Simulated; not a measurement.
# GePd2Yb, r2SCAN: a self-consistent calculation at fixed positions

Program: an electronic-structure code (development build), plane waves with its own PAW datasets. The cell is a known structure type with other elements put in, then strained and with its atoms displaced. It was generated, and needn't be a real material.

## Input

Lengths are in Å, energies in eV and positions fractional. Keys for the starting density, mixing and convergence are left out.

```yaml
crystal:
  lattice:
    - [0.008918, 3.242794, 3.281532]
    - [3.149319, 0.049145, 3.241305]
    - [3.212704, 3.265952, -0.01424]
  atoms:
    - { symbol: Ge, position: [0.979895, 0.028057, 0.006007] }
    - { symbol: Pd, position: [0.248183, 0.252211, 0.253159] }
    - { symbol: Pd, position: [0.745999, 0.750747, 0.736482] }
    - { symbol: Yb, position: [0.560466, 0.443595, 0.507541] }
kpoints:
  mp_grid: { grid: [5, 5, 5], shift: [0.0, 0.5, 0.5] }
magnetization:
  spin_polarized: false
scf:
  occupations: { method: cold, width: 0.1145 }
  lower_state_search: standard
hamiltonian:
  pseudopotentials: { kind: paw }
  xc: r2scan
basis:
  ecutwfc: 500
```

## Result

- Free energy: -32082.2604 eV per cell, -8020.5651 eV per atom (its zero depends on the PAW datasets)
- Energy extrapolated to zero smearing: -32082.2893 eV per cell
- Valence electrons: 74
- k-points at the start of the run: 63
- Spin: not polarised

Electrons near each atom are the smooth valence density's integral over a sphere (radii in Å: Ge 1.40, Pd 1.40, Yb 1.40). The spheres may overlap, only waves up to 11 Å⁻¹ are summed, and the values aren't ionic charges.

| Atom | Electrons |
|---|---|
| Ge 1 | 12.92 |
| Pd 2 | 17.45 |
| Pd 3 | 17.47 |
| Yb 4 | 22.35 |

Long-wave Fourier components of the smooth valence density, as its integral over the cell times exp(-iG·r), in electrons:

| h k l | d, Å | Re | Im |
|---|---|---|---|
| 0 0 1 | 3.763 | -9.07 | 0.42 |
| 1 1 1 | 3.740 | -5.90 | 0.47 |
| 1 0 0 | 3.725 | -6.56 | 8.20 |
| 0 1 0 | 3.664 | -6.70 | -8.24 |
| 1 1 0 | 3.268 | 2.47 | -1.18 |
| 1 0 1 | 3.229 | 1.00 | -7.51 |
| 0 1 1 | 3.176 | 1.57 | 2.46 |
| 2 1 1 | 2.307 | 38.3 | -4.55 |
| 1 0 -1 | 2.297 | 38.7 | -3.36 |
| 1 1 2 | 2.290 | 39.1 | -1.31 |
| 0 1 -1 | 2.288 | 38.2 | 3.42 |
| 1 2 1 | 2.258 | 38.0 | 2.20 |
| 1 -1 0 | 2.239 | 34.7 | -6.03 |
| 2 1 0 | 1.973 | -3.34 | 5.17 |

This state isn't known to be the ground state.
